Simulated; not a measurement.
# Li2Co4Ge2Sc5H5, PBE: a self-consistent calculation at fixed positions

Program: an electronic-structure code (development build), plane waves with its own PAW datasets. The cell is a stack of two films. It was generated, and needn't be a real material.

## Input

Lengths are in Å, energies in eV and positions fractional. Keys for the starting density, mixing and convergence are left out.

```yaml
crystal:
  lattice:
    - [3.633163, -0.034662, -0.099575]
    - [-1.786563, -3.079879, 0.066023]
    - [-0.526945, -0.099208, 19.465481]
  atoms:
    - { symbol: Li, position: [0.571767, 0.8601, 0.024692] }
    - { symbol: Li, position: [0.901072, 0.546184, 0.247592] }
    - { symbol: Co, position: [0.586118, 0.866917, 0.191665] }
    - { symbol: Co, position: [0.914725, 0.530703, 0.412227] }
    - { symbol: Co, position: [0.899506, 0.51438, 0.082892] }
    - { symbol: Co, position: [0.264486, 0.210721, 0.301396] }
    - { symbol: Ge, position: [0.233619, 0.19874, 0.13876] }
    - { symbol: Ge, position: [0.586181, 0.880368, 0.357299] }
    - { symbol: Sc, position: [0.815166, 0.408496, 0.54441] }
    - { symbol: Sc, position: [0.139694, 0.058975, 0.647876] }
    - { symbol: Sc, position: [0.476815, 0.724451, 0.751911] }
    - { symbol: Sc, position: [0.811363, 0.391139, 0.856987] }
    - { symbol: Sc, position: [0.143368, 0.063361, 0.959905] }
    - { symbol: H, position: [0.124745, 0.051378, 0.492729] }
    - { symbol: H, position: [0.470654, 0.733564, 0.593909] }
    - { symbol: H, position: [0.806299, 0.406396, 0.702274] }
    - { symbol: H, position: [0.133128, 0.057177, 0.802777] }
    - { symbol: H, position: [0.486926, 0.722346, 0.906864] }
kpoints:
  mp_grid: { grid: [6, 6, 1], shift: [0.0, 0.5, 0.0] }
magnetization:
  spin_polarized: false
scf:
  occupations: { method: fermi_dirac }
  lower_state_search: "off"
hamiltonian:
  pseudopotentials: { kind: paw }
  xc: pbe
basis:
  ecutwfc: 420
```

## Result

- Free energy: -40259.5647 eV per cell, -2236.6425 eV per atom (its zero depends on the PAW datasets)
- Energy extrapolated to zero smearing: -40259.3073 eV per cell
- Valence electrons: 162
- k-points at the start of the run: 18
- Spin: not polarised

Electrons near each atom are the smooth valence density's integral over a sphere (radii in Å: Li 1.40, Co 1.39, Ge 1.40, Sc 1.40, H 0.66). The spheres may overlap, only waves up to 11 Å⁻¹ are summed, and the values aren't ionic charges.

| Atom | Electrons |
|---|---|
| Li 1 | 3.43 |
| Li 2 | 3.51 |
| Co 3 | 16.80 |
| Co 4 | 16.62 |
| Co 5 | 16.81 |
| Co 6 | 16.78 |
| Ge 7 | 13.47 |
| Ge 8 | 13.43 |
| Sc 9 | 9.62 |
| Sc 10 | 9.77 |
| Sc 11 | 9.77 |
| Sc 12 | 9.79 |
| Sc 13 | 9.69 |
| H 14 | 0.58 |
| H 15 | 0.64 |
| H 16 | 0.63 |
| H 17 | 0.63 |
| H 18 | 0.64 |

Long-wave Fourier components of the smooth valence density, as its integral over the cell times exp(-iG·r), in electrons:

| h k l | d, Å | Re | Im |
|---|---|---|---|
| 0 0 1 | 19.443 | 3.71 | -37.2 |
| 0 0 2 | 9.721 | -12.7 | -1.65 |
| 0 0 3 | 6.481 | 2.73 | -13.9 |
| 0 0 4 | 4.861 | -26.0 | -2.68 |
| 0 0 5 | 3.889 | 0.51 | 16.5 |
| 0 0 6 | 3.240 | -0.98 | -1.91 |
| 1 0 0 | 3.158 | 8.47 | 5.70 |
| 1 0 -1 | 3.138 | 1.50 | -10.4 |
| 1 -1 0 | 3.104 | -3.25 | -7.33 |
| 1 0 1 | 3.097 | -0.94 | 0.56 |
| 0 1 0 | 3.097 | -2.93 | -5.55 |
| 1 -1 -1 | 3.091 | 2.25 | 4.29 |
| 0 1 1 | 3.063 | 2.20 | -6.92 |
| 0 1 -1 | 3.053 | 6.24 | 2.22 |

This state isn't known to be the ground state.
